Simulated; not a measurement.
# LaFeGe3, HSE06: a self-consistent calculation at fixed positions

Program: an electronic-structure code (development build), plane waves with its own PAW datasets. The cell matches entry 2204979 of the Crystallography Open Database, at 1.046 times its volume per atom.

## Input

Lengths are in Å, energies in eV and positions fractional. Keys for the starting density, mixing and convergence are left out.

```yaml
crystal:
  lattice:
    - [0.0, 4.432254, 0.0]
    - [4.432254, 0.0, 0.0]
    - [2.216127, 2.216127, -5.061967]
  atoms:
    - { symbol: La, position: [0.0, 0.0, 0.0] }
    - { symbol: Fe, position: [0.6636, 0.6636, 0.6728] }
    - { symbol: Ge, position: [0.43307, 0.43307, 0.13386] }
    - { symbol: Ge, position: [0.75686, 0.25686, 0.48628] }
    - { symbol: Ge, position: [0.25686, 0.75686, 0.48628] }
kpoints:
  mp_grid: { grid: [3, 3, 2], shift: [0, 0, 0] }
magnetization:
  spin_polarized: false
scf:
  occupations: { method: fermi_dirac }
hamiltonian:
  pseudopotentials: { kind: paw }
  xc: hse06
basis:
  ecutwfc: 420
```

## Result

The hybrid ran on the mesh above. Its free energy and density were then corrected to a 5×5×4 mesh, by adding the change that a PBE run showed between the two meshes.

- Free energy: -23622.2660 eV per cell, -4724.4532 eV per atom (its zero depends on the PAW datasets)
- Valence electrons: 69
- k-points at the start of the run: 8
- Spin: not polarised

Electrons near each atom are the smooth valence density's integral over a sphere (radii in Å: La 1.40, Fe 1.40, Ge 1.40). The spheres may overlap, only waves up to 11 Å⁻¹ are summed, and the values aren't ionic charges.

| Atom | Electrons |
|---|---|
| La 1 | 8.15 |
| Fe 2 | 15.98 |
| Ge 3 | 12.95 |
| Ge 4 | 12.96 |
| Ge 5 | 12.96 |

Long-wave Fourier components of the smooth valence density, as its integral over the cell times exp(-iG·r), in electrons:

| h k l | d, Å | Re | Im |
|---|---|---|---|
| 0 0 1 | 5.062 | -15.1 | 1.50 |
| 0 1 0 | 4.060 | -11.1 | 6.87 |
| 0 1 1 | 4.060 | -11.1 | -6.88 |
| 1 0 0 | 4.060 | -11.1 | 6.87 |
| 1 0 1 | 4.060 | -11.1 | -6.88 |
| 1 1 1 | 3.134 | 6.09 | 0.00 |
| 1 -1 0 | 3.134 | 6.11 | 0.00 |
| 0 1 2 | 2.685 | 11.1 | 8.00 |
| 0 1 -1 | 2.685 | 11.1 | -7.99 |
| 1 0 2 | 2.685 | 11.1 | 8.00 |
| 1 0 -1 | 2.685 | 11.1 | -7.99 |
| 1 1 0 | 2.665 | 22.0 | -4.27 |
| 1 1 2 | 2.665 | 22.0 | 4.27 |
| 1 -1 1 | 2.665 | 22.0 | 4.27 |

This state isn't known to be the ground state.
